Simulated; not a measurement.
# La2Fe2As2O2, a composed functional: a self-consistent calculation at fixed positions

Program: an electronic-structure code (development build), plane waves with its own PAW datasets. The cell is disordered. It was generated, and needn't be a real material.

## Input

Lengths are in Å, energies in eV and positions fractional. Keys for the starting density, mixing and convergence are left out.

```yaml
crystal:
  lattice:
    - [5.032065, -0.110203, -0.705474]
    - [-0.023113, 5.887962, -0.510933]
    - [0.328237, -1.342236, 5.458382]
  atoms:
    - { symbol: La, position: [0.801302, 0.178628, 0.519564] }
    - { symbol: La, position: [0.586904, 0.710876, 0.955195] }
    - { symbol: Fe, position: [0.108609, 0.73863, 0.266528] }
    - { symbol: Fe, position: [0.270142, 0.15901, 0.184315] }
    - { symbol: As, position: [0.50832, 0.560537, 0.399998] }
    - { symbol: As, position: [0.075673, 0.862339, 0.770493] }
    - { symbol: O, position: [0.469381, 0.101572, 0.834338] }
    - { symbol: O, position: [0.205731, 0.306293, 0.871444] }
kpoints:
  mp_grid: { grid: [4, 3, 4], shift: [0.0, 0.5, 0.0] }
magnetization:
  spin_polarized: false
scf:
  occupations: { method: fermi_dirac, width: 0.0142 }
  lower_state_search: "off"
hamiltonian:
  pseudopotentials: { kind: paw }
  xc: { exchange: rpbe, correlation: pbe }
basis:
  ecutwfc: 420
```

## Result

- Free energy: -32347.9412 eV per cell, -4043.4927 eV per atom (its zero depends on the PAW datasets)
- Energy extrapolated to zero smearing: -32347.9375 eV per cell
- Valence electrons: 96
- k-points at the start of the run: 26
- Spin: not polarised

Electrons near each atom are the smooth valence density's integral over a sphere (radii in Å: La 1.40, Fe 1.40, As 1.40, O 0.95). The spheres may overlap, only waves up to 11 Å⁻¹ are summed, and the values aren't ionic charges.

| Atom | Electrons |
|---|---|
| La 1 | 8.23 |
| La 2 | 8.33 |
| Fe 3 | 15.33 |
| Fe 4 | 15.46 |
| As 5 | 14.13 |
| As 6 | 13.98 |
| O 7 | 5.47 |
| O 8 | 5.42 |

Long-wave Fourier components of the smooth valence density, as its integral over the cell times exp(-iG·r), in electrons:

| h k l | d, Å | Re | Im |
|---|---|---|---|
| 0 1 0 | 5.592 | 7.11 | 9.31 |
| 0 0 1 | 5.314 | 1.64 | -10.3 |
| 1 0 0 | 5.066 | -0.13 | -23.4 |
| 0 1 -1 | 4.682 | 8.20 | -12.2 |
| 1 -1 0 | 3.829 | 15.3 | -17.9 |
| 1 0 -1 | 3.823 | 12.4 | -15.8 |
| 1 1 0 | 3.684 | 11.1 | 2.47 |
| 1 0 1 | 3.528 | -9.62 | -7.08 |
| 1 1 -1 | 3.506 | -21.3 | -3.18 |
| 1 -1 1 | 3.374 | 0.08 | -9.44 |
| 0 1 1 | 3.349 | 11.0 | 6.33 |
| 1 -1 -1 | 2.894 | 6.78 | -2.45 |
| 0 2 -1 | 2.889 | 12.8 | -3.16 |
| 0 2 0 | 2.796 | -17.2 | -14.3 |

This state isn't known to be the ground state.
